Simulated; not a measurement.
# Mo10Hg6, a composed functional: a self-consistent calculation at fixed positions

Program: an electronic-structure code (development build), plane waves with its own PAW datasets. The cell is a known structure type with other elements put in, then strained and with its atoms displaced. It was generated, and needn't be a real material.

## Input

Lengths are in Å, energies in eV and positions fractional. Keys for the starting density, mixing and convergence are left out.

```yaml
crystal:
  lattice:
    - [-0.063499, 7.459838, 0.011768]
    - [7.383103, -0.063499, 0.01592]
    - [3.645513, 3.687607, -6.67417]
  atoms:
    - { symbol: Mo, position: [0.806192, 0.31011, 0.717711] }
    - { symbol: Mo, position: [0.287409, 0.497441, 0.704509] }
    - { symbol: Mo, position: [0.481181, 0.016678, 0.685159] }
    - { symbol: Mo, position: [0.971747, 0.811452, 0.697901] }
    - { symbol: Mo, position: [0.693407, 0.510717, 0.300195] }
    - { symbol: Mo, position: [0.180476, 0.699869, 0.290588] }
    - { symbol: Mo, position: [0.024745, 0.206904, 0.269163] }
    - { symbol: Mo, position: [0.510372, 0.028322, 0.280866] }
    - { symbol: Mo, position: [0.012288, 0.030353, 0.979077] }
    - { symbol: Mo, position: [0.505933, 0.502437, 0.999437] }
    - { symbol: Hg, position: [0.2581, 0.243402, 0.499792] }
    - { symbol: Hg, position: [0.727176, 0.735572, 0.510506] }
    - { symbol: Hg, position: [0.868208, 0.364498, 0.002605] }
    - { symbol: Hg, position: [0.375699, 0.114905, 0.995669] }
    - { symbol: Hg, position: [0.141205, 0.644063, 0.006364] }
    - { symbol: Hg, position: [0.660347, 0.866725, 0.001786] }
kpoints:
  mp_grid: { grid: [3, 3, 3], shift: [0.0, 0.0, 0.5] }
magnetization:
  spin_polarized: false
scf:
  occupations: { method: fermi_dirac }
  lower_state_search: "off"
hamiltonian:
  pseudopotentials: { kind: paw }
  xc: { exchange: r2scan, correlation: pbe }
basis:
  ecutwfc: 500
```

## Result

- Free energy: -132599.7869 eV per cell, -8287.4867 eV per atom (its zero depends on the PAW datasets)
- Energy extrapolated to zero smearing: -132599.5884 eV per cell
- Valence electrons: 260
- k-points at the start of the run: 14
- Spin: not polarised

Electrons near each atom are the smooth valence density's integral over a sphere (radii in Å: Mo 1.40, Hg 1.40). The spheres may overlap, only waves up to 11 Å⁻¹ are summed, and the values aren't ionic charges.

| Atom | Electrons |
|---|---|
| Mo 1 | 12.08 |
| Mo 2 | 12.05 |
| Mo 3 | 12.07 |
| Mo 4 | 12.04 |
| Mo 5 | 12.06 |
| Mo 6 | 12.07 |
| Mo 7 | 12.06 |
| Mo 8 | 12.09 |
| Mo 9 | 12.20 |
| Mo 10 | 12.10 |
| Hg 11 | 18.60 |
| Hg 12 | 18.57 |
| Hg 13 | 18.87 |
| Hg 14 | 18.82 |
| Hg 15 | 18.78 |
| Hg 16 | 18.80 |

Long-wave Fourier components of the smooth valence density, as its integral over the cell times exp(-iG·r), in electrons:

| h k l | d, Å | Re | Im |
|---|---|---|---|
| 0 0 1 | 6.688 | 34.9 | 1.00 |
| 1 0 0 | 6.524 | -0.30 | 0.78 |
| 1 0 1 | 6.506 | 3.91 | 2.97 |
| 0 1 0 | 6.475 | 0.82 | -3.10 |
| 0 1 1 | 6.451 | 3.10 | -0.20 |
| 1 -1 0 | 5.293 | -0.73 | -4.22 |
| 1 1 1 | 5.203 | 3.91 | -0.29 |
| 1 -1 1 | 4.152 | -33.0 | 7.43 |
| 1 -1 -1 | 4.149 | -31.9 | 1.06 |
| 1 1 0 | 4.117 | -32.9 | -2.75 |
| 1 1 2 | 4.096 | -27.3 | 1.78 |
| 1 0 -1 | 3.833 | 7.02 | 0.61 |
| 0 1 -1 | 3.824 | 2.76 | -3.02 |
| 1 0 2 | 3.822 | -5.31 | 2.10 |

This state isn't known to be the ground state.
